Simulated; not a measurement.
# TlHgN3O6, PBE: a self-consistent calculation at fixed positions

Program: an electronic-structure code (development build), plane waves with its own PAW datasets. The cell is strained, with displaced atoms. It was generated, and needn't be a real material.

## Input

Lengths are in Å, energies in eV and positions fractional. Keys for the starting density, mixing and convergence are left out.

```yaml
crystal:
  lattice:
    - [5.435171, -0.018187, 0.006881]
    - [-0.018187, 5.414936, 0.016819]
    - [0.006881, 0.016819, 5.425689]
  atoms:
    - { symbol: Tl, position: [0.00117, 0.003782, 0.994584] }
    - { symbol: Hg, position: [0.504373, 0.500875, 0.488695] }
    - { symbol: "N", position: [0.978455, 0.512185, 0.501191] }
    - { symbol: "N", position: [0.499862, 0.003275, 0.490271] }
    - { symbol: "N", position: [0.510537, 0.488169, 0.006462] }
    - { symbol: O, position: [0.997153, 0.237571, 0.493126] }
    - { symbol: O, position: [0.997546, 0.750549, 0.49229] }
    - { symbol: O, position: [0.501424, 0.000723, 0.23425] }
    - { symbol: O, position: [0.482652, 0.999992, 0.755977] }
    - { symbol: O, position: [0.246781, 0.492319, 0.014528] }
    - { symbol: O, position: [0.773466, 0.507682, 0.003847] }
kpoints:
  mp_grid: { grid: [4, 4, 4], shift: [0.0, 0.5, 0.0] }
magnetization:
  spin_polarized: false
scf:
  occupations: { method: fermi_dirac }
  lower_state_search: "off"
hamiltonian:
  pseudopotentials: { kind: paw }
  xc: pbe
basis:
  ecutwfc: 420
```

## Result

- Free energy: -29789.2754 eV per cell, -2708.1159 eV per atom (its zero depends on the PAW datasets)
- Energy extrapolated to zero smearing: -29789.0492 eV per cell
- Valence electrons: 84
- k-points at the start of the run: 32
- Spin: not polarised

Electrons near each atom are the smooth valence density's integral over a sphere (radii in Å: Tl 1.40, Hg 1.40, N 1.02, O 0.95). The spheres may overlap, only waves up to 11 Å⁻¹ are summed, and the values aren't ionic charges.

| Atom | Electrons |
|---|---|
| Tl 1 | 11.09 |
| Hg 2 | 18.47 |
| N 3 | 5.18 |
| N 4 | 5.01 |
| N 5 | 4.94 |
| O 6 | 5.44 |
| O 7 | 5.72 |
| O 8 | 5.56 |
| O 9 | 5.48 |
| O 10 | 5.50 |
| O 11 | 5.50 |

Long-wave Fourier components of the smooth valence density, as its integral over the cell times exp(-iG·r), in electrons:

| h k l | d, Å | Re | Im |
|---|---|---|---|
| 1 0 0 | 5.435 | -10.1 | 0.86 |
| 0 0 1 | 5.426 | -10.1 | -2.31 |
| 0 1 0 | 5.415 | -10.5 | -0.33 |
| 1 -1 0 | 3.849 | 10.0 | -2.07 |
| 1 0 1 | 3.845 | 10.4 | 0.28 |
| 0 1 1 | 3.845 | 10.1 | 1.05 |
| 1 0 -1 | 3.835 | 9.79 | -2.25 |
| 1 1 0 | 3.823 | 9.04 | -1.29 |
| 0 1 -1 | 3.821 | 10.1 | -2.50 |
| 1 -1 -1 | 3.143 | 1.74 | 1.33 |
| 1 -1 1 | 3.135 | 3.21 | -0.02 |
| 1 1 1 | 3.134 | 2.55 | -0.12 |
| 1 1 -1 | 3.116 | 0.82 | 1.13 |
| 2 0 0 | 2.717 | 33.8 | 1.76 |

This state isn't known to be the ground state.
